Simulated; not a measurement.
# Si2Pt2Pb, r2SCAN: a self-consistent calculation at fixed positions

Program: an electronic-structure code (development build), plane waves with its own PAW datasets. The cell is a known structure type with other elements put in, then strained and with its atoms displaced. It was generated, and needn't be a real material.

## Input

Lengths are in Å, energies in eV and positions fractional. Keys for the starting density, mixing and convergence are left out.

```yaml
crystal:
  lattice:
    - [0.071317, 4.104128, -0.056537]
    - [4.265626, 0.071317, -0.051971]
    - [2.231654, 2.156458, -5.075239]
  atoms:
    - { symbol: Si, position: [0.424536, 0.371579, 0.263665] }
    - { symbol: Si, position: [0.611299, 0.642802, 0.764519] }
    - { symbol: Pt, position: [0.771298, 0.323157, 0.442342] }
    - { symbol: Pt, position: [0.288972, 0.732616, 0.530816] }
    - { symbol: Pb, position: [0.076615, 0.041312, 0.912755] }
kpoints:
  mp_grid: { grid: [5, 5, 4], shift: [0.0, 0.0, 0.0] }
magnetization:
  spin_polarized: false
scf:
  occupations: { method: fermi_dirac, width: 0.1053 }
  lower_state_search: "off"
hamiltonian:
  pseudopotentials: { kind: paw }
  xc: r2scan
basis:
  ecutwfc: 500
```

## Result

- Free energy: -38272.5781 eV per cell, -7654.5156 eV per atom (its zero depends on the PAW datasets)
- Energy extrapolated to zero smearing: -38272.5481 eV per cell
- Valence electrons: 58
- k-points at the start of the run: 51
- Spin: not polarised

Electrons near each atom are the smooth valence density's integral over a sphere (radii in Å: Si 1.40, Pt 1.40, Pb 1.40). The spheres may overlap, only waves up to 11 Å⁻¹ are summed, and the values aren't ionic charges.

| Atom | Electrons |
|---|---|
| Si 1 | 4.28 |
| Si 2 | 3.79 |
| Pt 3 | 17.44 |
| Pt 4 | 17.39 |
| Pb 5 | 12.08 |

Long-wave Fourier components of the smooth valence density, as its integral over the cell times exp(-iG·r), in electrons:

| h k l | d, Å | Re | Im |
|---|---|---|---|
| 0 0 1 | 5.019 | -19.2 | 3.18 |
| 0 1 1 | 3.958 | 6.35 | 3.06 |
| 0 1 0 | 3.890 | -0.74 | -0.99 |
| 1 0 1 | 3.833 | 15.9 | 0.10 |
| 1 0 0 | 3.761 | 3.77 | -3.58 |
| 1 1 1 | 3.006 | -11.6 | 4.06 |
| 1 -1 0 | 2.907 | -11.0 | -1.45 |
| 0 1 2 | 2.663 | 10.5 | 4.61 |
| 1 0 2 | 2.627 | -4.74 | 3.62 |
| 1 1 2 | 2.622 | 23.4 | -1.20 |
| 0 1 -1 | 2.602 | 15.1 | -7.11 |
| 1 0 -1 | 2.559 | -0.08 | -4.23 |
| 1 1 0 | 2.538 | 21.3 | -10.4 |
| 1 -1 1 | 2.518 | 20.1 | 3.00 |

This state isn't known to be the ground state.
